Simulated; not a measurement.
# K2Sn2Sb2Ga, r2SCAN: a self-consistent calculation at fixed positions

Program: an electronic-structure code (development build), plane waves with its own PAW datasets. The cell is a crystal's, with a point defect. It was generated, and needn't be a real material.

## Input

Lengths are in Å, energies in eV and positions fractional. Keys for the starting density, mixing and convergence are left out.

```yaml
crystal:
  lattice:
    - [2.145717, 3.723224, 0.016992]
    - [-2.269821, 3.794876, -0.037851]
    - [0.165677, -0.036381, 13.24494]
  atoms:
    - { symbol: K, position: [0.343187, 0.341401, 0.699164] }
    - { symbol: K, position: [0.690858, 0.637843, 0.207893] }
    - { symbol: Sn, position: [0.994335, 0.009463, 0.000205] }
    - { symbol: Sn, position: [0.988954, 0.995175, 0.49624] }
    - { symbol: Sb, position: [0.328613, 0.341194, 0.388184] }
    - { symbol: Sb, position: [0.682068, 0.671599, 0.887822] }
    - { symbol: Ga, position: [0.706894, 0.606619, 0.52202] }
kpoints:
  mp_grid: { grid: [5, 5, 2], shift: [0.0, 0.5, 0.0] }
magnetization:
  spin_polarized: false
scf:
  occupations: { method: fermi_dirac, width: 0.1151 }
  lower_state_search: "off"
hamiltonian:
  pseudopotentials: { kind: paw }
  xc: r2scan
basis:
  ecutwfc: 500
```

## Result

- Free energy: -31951.2937 eV per cell, -4564.4705 eV per atom (its zero depends on the PAW datasets)
- Energy extrapolated to zero smearing: -31951.2506 eV per cell
- Valence electrons: 89
- k-points at the start of the run: 26
- Spin: not polarised

Electrons near each atom are the smooth valence density's integral over a sphere (radii in Å: K 1.40, Sn 1.40, Sb 1.40, Ga 1.40). The spheres may overlap, only waves up to 11 Å⁻¹ are summed, and the values aren't ionic charges.

| Atom | Electrons |
|---|---|
| K 1 | 7.84 |
| K 2 | 7.84 |
| Sn 3 | 12.18 |
| Sn 4 | 12.53 |
| Sb 5 | 13.19 |
| Sb 6 | 13.14 |
| Ga 7 | 12.30 |

Long-wave Fourier components of the smooth valence density, as its integral over the cell times exp(-iG·r), in electrons:

| h k l | d, Å | Re | Im |
|---|---|---|---|
| 0 0 1 | 13.242 | -13.0 | 1.33 |
| 0 0 2 | 6.621 | 27.5 | 15.0 |
| 0 0 3 | 4.414 | -9.19 | 4.37 |
| 0 1 0 | 3.861 | -6.46 | 6.13 |
| 1 1 0 | 3.757 | -1.31 | -7.64 |
| 1 0 0 | 3.752 | 1.80 | 11.8 |
| 0 1 -1 | 3.731 | 11.9 | 9.64 |
| 0 1 1 | 3.682 | 4.97 | 8.96 |
| 1 0 1 | 3.628 | 0.22 | 5.82 |
| 1 1 -1 | 3.619 | 0.56 | -6.94 |
| 1 1 1 | 3.610 | 5.36 | -9.30 |
| 1 0 -1 | 3.592 | 7.00 | 8.28 |
| 0 1 -2 | 3.371 | 14.0 | 9.37 |
| 0 0 4 | 3.310 | 11.7 | 11.6 |

This state isn't known to be the ground state.
